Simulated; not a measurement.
# I6Ca2Pb2, PBE: a self-consistent calculation at fixed positions

Program: an electronic-structure code (development build), plane waves with its own PAW datasets. The cell is a known structure type with other elements put in, at an estimated volume. It was generated, and needn't be a real material.

## Input

Lengths are in Å, energies in eV and positions fractional. Keys for the starting density, mixing and convergence are left out.

```yaml
crystal:
  lattice:
    - [4.542939, 0.0, 0.0]
    - [2.271469, -7.310448, 0.0]
    - [0.0, 0.0, -11.646621]
  atoms:
    - { symbol: I, position: [0.9224, 0.1552, 0.75] }
    - { symbol: I, position: [0.0776, 0.8448, 0.25] }
    - { symbol: Ca, position: [0.2489, 0.5022, 0.75] }
    - { symbol: Ca, position: [0.7511, 0.4978, 0.25] }
    - { symbol: I, position: [0.6436, 0.7128, 0.9435] }
    - { symbol: I, position: [0.3564, 0.2872, 0.4435] }
    - { symbol: I, position: [0.3564, 0.2872, 0.0565] }
    - { symbol: I, position: [0.6436, 0.7128, 0.5565] }
    - { symbol: Pb, position: [0.0, 0.0, 0.0] }
    - { symbol: Pb, position: [0.0, 0.0, 0.5] }
kpoints:
  mp_grid: { grid: [4, 3, 2], shift: [0.0, 0.0, 0.5] }
magnetization:
  spin_polarized: false
scf:
  occupations: { method: cold, width: 0.1927 }
  lower_state_search: "off"
hamiltonian:
  pseudopotentials: { kind: paw }
  xc: pbe
basis:
  ecutwfc: 420
```

## Result

- Free energy: -72531.2935 eV per cell, -7253.1293 eV per atom (its zero depends on the PAW datasets)
- Energy extrapolated to zero smearing: -72531.2762 eV per cell
- Valence electrons: 150
- k-points at the start of the run: 7
- Spin: not polarised

Electrons near each atom are the smooth valence density's integral over a sphere (radii in Å: I 1.40, Ca 1.40, Pb 1.40). The spheres may overlap, only waves up to 11 Å⁻¹ are summed, and the values aren't ionic charges.

| Atom | Electrons |
|---|---|
| I 1 | 15.11 |
| I 2 | 15.11 |
| Ca 3 | 8.25 |
| Ca 4 | 8.25 |
| I 5 | 15.09 |
| I 6 | 15.09 |
| I 7 | 15.09 |
| I 8 | 15.09 |
| Pb 9 | 11.93 |
| Pb 10 | 11.93 |

Long-wave Fourier components of the smooth valence density, as its integral over the cell times exp(-iG·r), in electrons:

| h k l | d, Å | Re | Im |
|---|---|---|---|
| 0 1 0 | 7.310 | 10.4 | 0.00 |
| 0 1 1 | 6.192 | 4.24 | 0.00 |
| 0 1 -1 | 6.192 | -4.24 | 0.00 |
| 0 0 2 | 5.823 | 22.0 | 0.00 |
| 0 1 2 | 4.555 | 10.6 | 0.00 |
| 0 1 -2 | 4.555 | 10.6 | 0.00 |
| 1 0 0 | 4.338 | 10.9 | 0.00 |
| 1 1 0 | 4.338 | 10.9 | 0.00 |
| 1 0 1 | 4.066 | -12.0 | 0.00 |
| 1 0 -1 | 4.066 | 12.0 | 0.00 |
| 1 1 1 | 4.066 | 12.0 | 0.00 |
| 1 1 -1 | 4.066 | -12.0 | 0.00 |
| 0 2 0 | 3.655 | -20.4 | 0.00 |
| 0 2 1 | 3.487 | 28.6 | 0.00 |

This state isn't known to be the ground state.
